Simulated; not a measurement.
# Li4Mn2Si2O8, r2SCAN: a self-consistent calculation at fixed positions

Program: an electronic-structure code (development build), plane waves with its own PAW datasets. The cell matches entry 2236685 of the Crystallography Open Database, at 0.979 times its volume per atom.

## Input

Lengths are in Å, energies in eV and positions fractional. Keys for the starting density, mixing and convergence are left out.

```yaml
crystal:
  lattice:
    - [6.268002, 0.0, 0.0]
    - [0.0, 5.329187, 0.0]
    - [0.0, 0.0, 4.932851]
  atoms:
    - { symbol: Li, position: [0.7503, 0.8312, 0.995] }
    - { symbol: Li, position: [0.7497, 0.1688, 0.495] }
    - { symbol: Li, position: [0.2497, 0.8312, 0.995] }
    - { symbol: Li, position: [0.2503, 0.1688, 0.495] }
    - { symbol: Mn, position: [0.5, 0.33172, 0.9968] }
    - { symbol: Mn, position: [0.0, 0.66828, 0.4968] }
    - { symbol: Si, position: [0.0, 0.3209, 0.9851] }
    - { symbol: Si, position: [0.5, 0.6791, 0.4851] }
    - { symbol: O, position: [0.5, 0.6868, 0.1569] }
    - { symbol: O, position: [0.0, 0.3132, 0.6569] }
    - { symbol: O, position: [0.5, 0.3867, 0.5804] }
    - { symbol: O, position: [0.0, 0.6133, 0.0804] }
    - { symbol: O, position: [0.7887, 0.1799, 0.0979] }
    - { symbol: O, position: [0.7113, 0.8201, 0.5979] }
    - { symbol: O, position: [0.2113, 0.1799, 0.0979] }
    - { symbol: O, position: [0.2887, 0.8201, 0.5979] }
kpoints:
  mp_grid: { grid: [3, 4, 4], shift: [0.5, 0.0, 0.0] }
magnetization:
  spin_polarized: false
scf:
  occupations: { method: fermi_dirac, width: 0.0153 }
  lower_state_search: "off"
hamiltonian:
  pseudopotentials: { kind: paw }
  xc: r2scan
basis:
  ecutwfc: 500
```

## Result

- Free energy: -14466.9341 eV per cell, -904.1834 eV per atom (its zero depends on the PAW datasets)
- Energy extrapolated to zero smearing: -14466.9297 eV per cell
- Valence electrons: 98
- k-points at the start of the run: 18
- Spin: not polarised

Electrons near each atom are the smooth valence density's integral over a sphere (radii in Å: Li 1.40, Mn 1.40, Si 1.40, O 0.95). The spheres may overlap, only waves up to 11 Å⁻¹ are summed, and the values aren't ionic charges.

| Atom | Electrons |
|---|---|
| Li 1 | 3.72 |
| Li 2 | 3.72 |
| Li 3 | 3.72 |
| Li 4 | 3.72 |
| Mn 5 | 14.46 |
| Mn 6 | 14.46 |
| Si 7 | 7.43 |
| Si 8 | 7.43 |
| O 9 | 5.89 |
| O 10 | 5.89 |
| O 11 | 5.86 |
| O 12 | 5.86 |
| O 13 | 5.88 |
| O 14 | 5.88 |
| O 15 | 5.88 |
| O 16 | 5.88 |

Long-wave Fourier components of the smooth valence density, as its integral over the cell times exp(-iG·r), in electrons:

| h k l | d, Å | Re | Im |
|---|---|---|---|
| 0 1 0 | 5.329 | -13.5 | 0.00 |
| 1 1 0 | 4.060 | 0.00 | 10.2 |
| 1 -1 0 | 4.060 | 0.00 | -10.2 |
| 1 0 1 | 3.876 | -12.8 | 0.57 |
| 1 0 -1 | 3.876 | -12.8 | -0.57 |
| 0 1 1 | 3.620 | 0.88 | -19.1 |
| 0 1 -1 | 3.620 | -0.88 | -19.1 |
| 1 1 1 | 3.135 | 6.98 | -0.53 |
| 1 1 -1 | 3.135 | 6.98 | 0.53 |
| 1 -1 1 | 3.135 | 6.98 | -0.53 |
| 1 -1 -1 | 3.135 | 6.98 | 0.53 |
| 2 0 0 | 3.134 | 17.5 | 0.00 |
| 2 1 0 | 2.701 | -29.9 | 0.00 |
| 2 -1 0 | 2.701 | -29.9 | 0.00 |

This state isn't known to be the ground state.
